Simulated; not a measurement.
# NaBeH3, PBE: a self-consistent calculation at fixed positions

Program: an electronic-structure code (development build), plane waves with its own PAW datasets. The cell matches entry 4343940 of the Crystallography Open Database, at 1.046 times its volume per atom.

## Input

Lengths are in Å, energies in eV and positions fractional. Keys for the starting density, mixing and convergence are left out.

```yaml
crystal:
  lattice:
    - [3.315922, 0.0, 0.0]
    - [0.0, 3.315922, 0.0]
    - [0.0, 0.0, 3.315922]
  atoms:
    - { symbol: Na, position: [0.5, 0.5, 0.5] }
    - { symbol: Be, position: [0.0, 0.0, 0.0] }
    - { symbol: H, position: [0.0, 0.0, 0.5] }
    - { symbol: H, position: [0.5, 0.0, 0.0] }
    - { symbol: H, position: [0.0, 0.5, 0.0] }
kpoints:
  mp_grid: { grid: [5, 5, 5], shift: [0.5, 0.5, 0.5] }
magnetization:
  spin_polarized: false
scf:
  occupations: { method: fermi_dirac }
  lower_state_search: "off"
hamiltonian:
  pseudopotentials: { kind: paw }
  xc: pbe
basis:
  ecutwfc: 420
```

## Result

- Free energy: -1627.0544 eV per cell, -325.4109 eV per atom (its zero depends on the PAW datasets)
- Energy extrapolated to zero smearing: -1627.0544 eV per cell
- Valence electrons: 14
- k-points at the start of the run: 10
- Spin: not polarised

Electrons near each atom are the smooth valence density's integral over a sphere (radii in Å: Na 1.40, Be 1.31, H 0.66). The spheres may overlap, only waves up to 11 Å⁻¹ are summed, and the values aren't ionic charges.

| Atom | Electrons |
|---|---|
| Na 1 | 8.44 |
| Be 2 | 2.13 |
| H 3 | 0.71 |
| H 4 | 0.71 |
| H 5 | 0.71 |

Long-wave Fourier components of the smooth valence density, as its integral over the cell times exp(-iG·r), in electrons:

| h k l | d, Å | Re | Im |
|---|---|---|---|
| 0 0 1 | 3.316 | -5.45 | 0.00 |
| 0 1 0 | 3.316 | -5.45 | 0.00 |
| 1 0 0 | 3.316 | -5.45 | 0.00 |
| 0 1 1 | 2.345 | 5.48 | 0.00 |
| 0 1 -1 | 2.345 | 5.48 | 0.00 |
| 1 0 1 | 2.345 | 5.48 | 0.00 |
| 1 0 -1 | 2.345 | 5.48 | 0.00 |
| 1 1 0 | 2.345 | 5.48 | 0.00 |
| 1 -1 0 | 2.345 | 5.48 | 0.00 |
| 1 1 1 | 1.914 | -6.51 | 0.00 |
| 1 1 -1 | 1.914 | -6.51 | 0.00 |
| 1 -1 1 | 1.914 | -6.51 | 0.00 |
| 1 -1 -1 | 1.914 | -6.51 | 0.00 |
| 0 0 2 | 1.658 | 5.50 | 0.00 |

This state isn't known to be the ground state.
